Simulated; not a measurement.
# Li2CaF8Hf, PBE: a self-consistent calculation at fixed positions

Program: an electronic-structure code (development build), plane waves with its own PAW datasets. The cell is disordered. It was generated, and needn't be a real material.

## Input

Lengths are in Å, energies in eV and positions fractional. Keys for the starting density, mixing and convergence are left out.

```yaml
crystal:
  lattice:
    - [5.290544, -0.250873, -0.593524]
    - [-0.122567, 5.101336, -0.54629]
    - [-0.882248, 0.982798, 5.336261]
  atoms:
    - { symbol: Li, position: [0.52464, 0.922836, 0.710565] }
    - { symbol: Ca, position: [0.801146, 0.535236, 0.109619] }
    - { symbol: F, position: [0.733947, 0.801677, 0.448025] }
    - { symbol: F, position: [0.113513, 0.804832, 0.614657] }
    - { symbol: F, position: [0.469671, 0.324458, 0.764397] }
    - { symbol: F, position: [0.491985, 0.862516, 0.16129] }
    - { symbol: F, position: [0.285465, 0.620612, 0.233087] }
    - { symbol: F, position: [0.255018, 0.7165, 0.924877] }
    - { symbol: F, position: [0.337119, 0.374892, 0.065131] }
    - { symbol: F, position: [0.468901, 0.555436, 0.531248] }
    - { symbol: Hf, position: [0.991603, 0.250822, 0.678726] }
    - { symbol: Li, position: [0.144621, 0.01599, 0.226947] }
kpoints:
  mp_grid: { grid: [4, 4, 4], shift: [0.5, 0.5, 0.5] }
magnetization:
  spin_polarized: false
scf:
  occupations: { method: fermi_dirac }
  lower_state_search: "off"
hamiltonian:
  pseudopotentials: { kind: paw }
  xc: pbe
basis:
  ecutwfc: 420
```

## Result

- Free energy: -24396.5687 eV per cell, -2033.0474 eV per atom (its zero depends on the PAW datasets)
- Energy extrapolated to zero smearing: -24396.4440 eV per cell
- Valence electrons: 98
- k-points at the start of the run: 32
- Spin: not polarised

Electrons near each atom are the smooth valence density's integral over a sphere (radii in Å: Li 1.40, Ca 1.40, F 0.96, Hf 1.40). The spheres may overlap, only waves up to 11 Å⁻¹ are summed, and the values aren't ionic charges.

| Atom | Electrons |
|---|---|
| Li 1 | 2.81 |
| Ca 2 | 8.41 |
| F 3 | 6.66 |
| F 4 | 6.68 |
| F 5 | 6.69 |
| F 6 | 6.74 |
| F 7 | 6.76 |
| F 8 | 6.71 |
| F 9 | 6.73 |
| F 10 | 6.68 |
| Hf 11 | 23.53 |
| Li 12 | 2.65 |

Long-wave Fourier components of the smooth valence density, as its integral over the cell times exp(-iG·r), in electrons:

| h k l | d, Å | Re | Im |
|---|---|---|---|
| 0 0 1 | 5.273 | -4.64 | 13.1 |
| 1 0 0 | 5.119 | 3.63 | -11.8 |
| 0 1 0 | 5.112 | -14.2 | 0.17 |
| 1 0 -1 | 4.306 | -12.5 | -26.1 |
| 0 1 1 | 3.795 | 17.6 | 3.93 |
| 1 -1 0 | 3.689 | 2.98 | 20.2 |
| 0 1 -1 | 3.557 | -29.5 | -1.75 |
| 1 1 0 | 3.549 | 9.05 | -12.4 |
| 1 -1 -1 | 3.441 | -3.07 | -9.21 |
| 1 0 1 | 3.256 | -8.19 | 7.60 |
| 1 1 -1 | 3.163 | -9.90 | -3.30 |
| 1 1 1 | 2.766 | 2.64 | 13.8 |
| 1 -1 1 | 2.728 | -13.9 | -8.59 |
| 1 0 -2 | 2.657 | -5.29 | 13.7 |

This state isn't known to be the ground state.
